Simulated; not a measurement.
# SnMnF6, r2SCAN: a self-consistent calculation at fixed positions

Program: an electronic-structure code (development build), plane waves with its own PAW datasets. The cell is strained, with displaced atoms. It was generated, and needn't be a real material.

## Input

Lengths are in Å, energies in eV and positions fractional. Keys for the starting density, mixing and convergence are left out.

```yaml
crystal:
  lattice:
    - [2.637135, 4.737605, -0.10603]
    - [-2.776376, 4.817996, 0.038152]
    - [-0.079166, -3.219334, 4.719629]
  atoms:
    - { symbol: Sn, position: [0.968111, 0.011971, 0.996713] }
    - { symbol: Mn, position: [0.540332, 0.508275, 0.518082] }
    - { symbol: F, position: [0.456481, 0.777278, 0.259784] }
    - { symbol: F, position: [0.044295, 0.388424, 0.248824] }
    - { symbol: F, position: [0.777825, 0.036112, 0.233025] }
    - { symbol: F, position: [0.604943, 0.192309, 0.765555] }
    - { symbol: F, position: [0.011573, 0.548929, 0.729501] }
    - { symbol: F, position: [0.168345, 0.989237, 0.709574] }
kpoints:
  mp_grid: { grid: [4, 4, 4], shift: [0.5, 0.5, 0.5] }
magnetization:
  spin_polarized: true
scf:
  occupations: { method: fermi_dirac }
hamiltonian:
  pseudopotentials: { kind: paw }
  xc: r2scan
basis:
  ecutwfc: 500
```

## Result

- Free energy: -14802.5436 eV per cell, -1850.3179 eV per atom (its zero depends on the PAW datasets)
- Energy extrapolated to zero smearing: -14802.5436 eV per cell
- Valence electrons: 71
- k-points at the start of the run: 32
- Spin: collinear
- Total spin moment of the cell: about 5.0 μB

Electrons near each atom are the smooth valence density's integral over a sphere (radii in Å: Sn 1.40, Mn 1.40, F 0.96). The spheres may overlap, only waves up to 11 Å⁻¹ are summed, and the values aren't ionic charges. The spin moments are the program's own, from other spheres that don't overlap.

| Atom | Electrons | Spin moment, μB |
|---|---|---|
| Sn 1 | 12.57 | 0.00 |
| Mn 2 | 13.34 | 4.44 |
| F 3 | 6.65 | 0.02 |
| F 4 | 6.71 | 0.01 |
| F 5 | 6.71 | 0.01 |
| F 6 | 6.82 | 0.01 |
| F 7 | 6.65 | 0.02 |
| F 8 | 6.64 | 0.01 |

Long-wave Fourier components of the smooth valence density, as its integral over the cell times exp(-iG·r), in electrons:

| h k l | d, Å | Re | Im |
|---|---|---|---|
| 0 0 1 | 4.692 | -3.23 | 1.34 |
| 0 1 0 | 4.570 | 3.16 | -2.97 |
| 1 1 -1 | 4.544 | 4.92 | 3.95 |
| 1 0 0 | 4.342 | 3.83 | 5.60 |
| 1 0 -1 | 3.976 | 14.7 | -0.58 |
| 1 1 0 | 3.924 | 17.2 | -2.33 |
| 0 1 -1 | 3.876 | 16.6 | -1.73 |
| 0 1 1 | 2.886 | 21.2 | -3.39 |
| 1 1 -2 | 2.854 | 21.6 | -0.31 |
| 1 2 -1 | 2.780 | 0.60 | -1.91 |
| 1 0 1 | 2.735 | 18.9 | 2.88 |
| 2 1 -1 | 2.708 | 4.08 | -1.60 |
| 1 -1 0 | 2.703 | 3.91 | 5.60 |
| 1 0 -2 | 2.467 | -4.80 | 4.34 |

This state isn't known to be the ground state.
